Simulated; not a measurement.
# ZrB2Ni2, r2SCAN: a self-consistent calculation at fixed positions

Program: an electronic-structure code (development build), plane waves with its own PAW datasets. The cell is a known structure type with other elements put in, then strained and with its atoms displaced. It was generated, and needn't be a real material.

## Input

Lengths are in Å, energies in eV and positions fractional. Keys for the starting density, mixing and convergence are left out.

```yaml
crystal:
  lattice:
    - [-0.012417, 3.470637, -0.007901]
    - [3.445338, -0.012417, 0.001491]
    - [1.714535, 1.739308, -4.467016]
  atoms:
    - { symbol: Zr, position: [0.92966, 0.993407, 0.961642] }
    - { symbol: B, position: [0.35635, 0.445193, 0.246546] }
    - { symbol: B, position: [0.623197, 0.656737, 0.715663] }
    - { symbol: Ni, position: [0.687081, 0.246026, 0.47055] }
    - { symbol: Ni, position: [0.247954, 0.73181, 0.524328] }
kpoints:
  mp_grid: { grid: [6, 6, 4], shift: [0.5, 0.0, 0.5] }
magnetization:
  spin_polarized: false
scf:
  occupations: { method: fermi_dirac, width: 0.0362 }
  lower_state_search: "off"
hamiltonian:
  pseudopotentials: { kind: paw }
  xc: r2scan
basis:
  ecutwfc: 500
```

## Result

- Free energy: -16200.1331 eV per cell, -3240.0266 eV per atom (its zero depends on the PAW datasets)
- Energy extrapolated to zero smearing: -16200.1256 eV per cell
- Valence electrons: 54
- k-points at the start of the run: 72
- Spin: not polarised

Electrons near each atom are the smooth valence density's integral over a sphere (radii in Å: Zr 1.40, B 1.15, Ni 1.38). The spheres may overlap, only waves up to 11 Å⁻¹ are summed, and the values aren't ionic charges.

| Atom | Electrons |
|---|---|
| Zr 1 | 10.12 |
| B 2 | 3.07 |
| B 3 | 3.22 |
| Ni 4 | 18.70 |
| Ni 5 | 18.82 |

Long-wave Fourier components of the smooth valence density, as its integral over the cell times exp(-iG·r), in electrons:

| h k l | d, Å | Re | Im |
|---|---|---|---|
| 0 0 1 | 4.464 | -23.2 | 1.49 |
| 1 0 1 | 3.240 | 12.7 | 5.91 |
| 1 0 0 | 3.230 | -1.57 | 1.58 |
| 0 1 0 | 3.215 | 2.79 | 1.01 |
| 0 1 1 | 3.213 | 1.00 | 1.85 |
| 1 -1 0 | 2.454 | -17.7 | -0.72 |
| 1 1 1 | 2.436 | -17.0 | -4.00 |
| 1 0 2 | 2.264 | -7.79 | 0.79 |
| 1 0 -1 | 2.254 | 5.55 | 0.80 |
| 0 1 -1 | 2.253 | 9.64 | -0.95 |
| 0 1 2 | 2.251 | 11.3 | 2.49 |
| 0 0 2 | 2.232 | 23.4 | 2.10 |
| 1 -1 1 | 2.154 | 23.1 | 5.24 |
| 1 -1 -1 | 2.147 | 25.1 | 3.05 |

This state isn't known to be the ground state.
